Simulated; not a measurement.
# Nd2Sb4Cu2, PBE: a self-consistent calculation at fixed positions

Program: an electronic-structure code (development build), plane waves with its own PAW datasets. The cell is strained, with displaced atoms. It was generated, and needn't be a real material.

## Input

Lengths are in Å, energies in eV and positions fractional. Keys for the starting density, mixing and convergence are left out.

```yaml
crystal:
  lattice:
    - [4.330437, -0.040735, 0.031188]
    - [-0.040735, 4.338776, -0.067268]
    - [0.073198, -0.157875, 10.263272]
  atoms:
    - { symbol: Nd, position: [0.263976, 0.224926, 0.25199], spin: 3.0 }
    - { symbol: Nd, position: [0.760969, 0.749135, 0.749506], spin: 3.0 }
    - { symbol: Sb, position: [0.245749, 0.235972, 0.651449] }
    - { symbol: Sb, position: [0.740759, 0.781209, 0.344939] }
    - { symbol: Sb, position: [0.756335, 0.220648, 0.498797] }
    - { symbol: Sb, position: [0.24779, 0.749514, 0.499345] }
    - { symbol: Cu, position: [0.755555, 0.260848, 0.996813], spin: 1.0 }
    - { symbol: Cu, position: [0.244342, 0.751616, 0.010006], spin: 1.0 }
kpoints:
  mp_grid: { grid: [4, 4, 2], shift: [0.5, 0.5, 0.0] }
magnetization:
  spin_polarized: true
scf:
  occupations: { method: cold, width: 0.0565 }
hamiltonian:
  pseudopotentials: { kind: paw }
  xc: pbe
basis:
  ecutwfc: 420
```

## Result

- Free energy: -53843.3951 eV per cell, -6730.4244 eV per atom (its zero depends on the PAW datasets)
- Energy extrapolated to zero smearing: -53843.3942 eV per cell
- Valence electrons: 126
- k-points at the start of the run: 16
- Spin: collinear
- Total spin moment of the cell: about 7.3 μB

Electrons near each atom are the smooth valence density's integral over a sphere (radii in Å: Nd 1.40, Sb 1.40, Cu 1.40). The spheres may overlap, only waves up to 11 Å⁻¹ are summed, and the values aren't ionic charges. The spin moments are the program's own, from other spheres that don't overlap.

| Atom | Electrons | Spin moment, μB |
|---|---|---|
| Nd 1 | 11.62 | 3.33 |
| Nd 2 | 11.59 | 3.38 |
| Sb 3 | 13.52 | 0.02 |
| Sb 4 | 13.57 | 0.02 |
| Sb 5 | 13.65 | 0.01 |
| Sb 6 | 13.60 | 0.01 |
| Cu 7 | 18.09 | 0.00 |
| Cu 8 | 18.09 | 0.00 |

Long-wave Fourier components of the smooth valence density, as its integral over the cell times exp(-iG·r), in electrons:

| h k l | d, Å | Re | Im |
|---|---|---|---|
| 0 0 1 | 10.259 | -7.73 | -1.15 |
| 0 0 2 | 5.129 | 29.3 | -1.18 |
| 0 1 0 | 4.337 | 5.77 | 0.17 |
| 1 0 0 | 4.330 | 1.24 | -0.01 |
| 0 1 -1 | 4.039 | -6.07 | 2.68 |
| 1 0 1 | 4.009 | -0.30 | 2.46 |
| 1 0 -1 | 3.969 | 1.74 | -1.79 |
| 0 1 1 | 3.951 | -3.09 | -2.26 |
| 0 0 3 | 3.420 | 30.5 | -1.68 |
| 0 1 -2 | 3.363 | 13.6 | -1.32 |
| 1 0 2 | 3.331 | -18.4 | -1.17 |
| 1 0 -2 | 3.286 | 21.9 | 0.52 |
| 0 1 2 | 3.263 | -15.9 | 0.57 |
| 1 -1 0 | 3.093 | -16.1 | 0.32 |

This state isn't known to be the ground state. An open f shell has many self-consistent states, and a run often ends in a higher one.
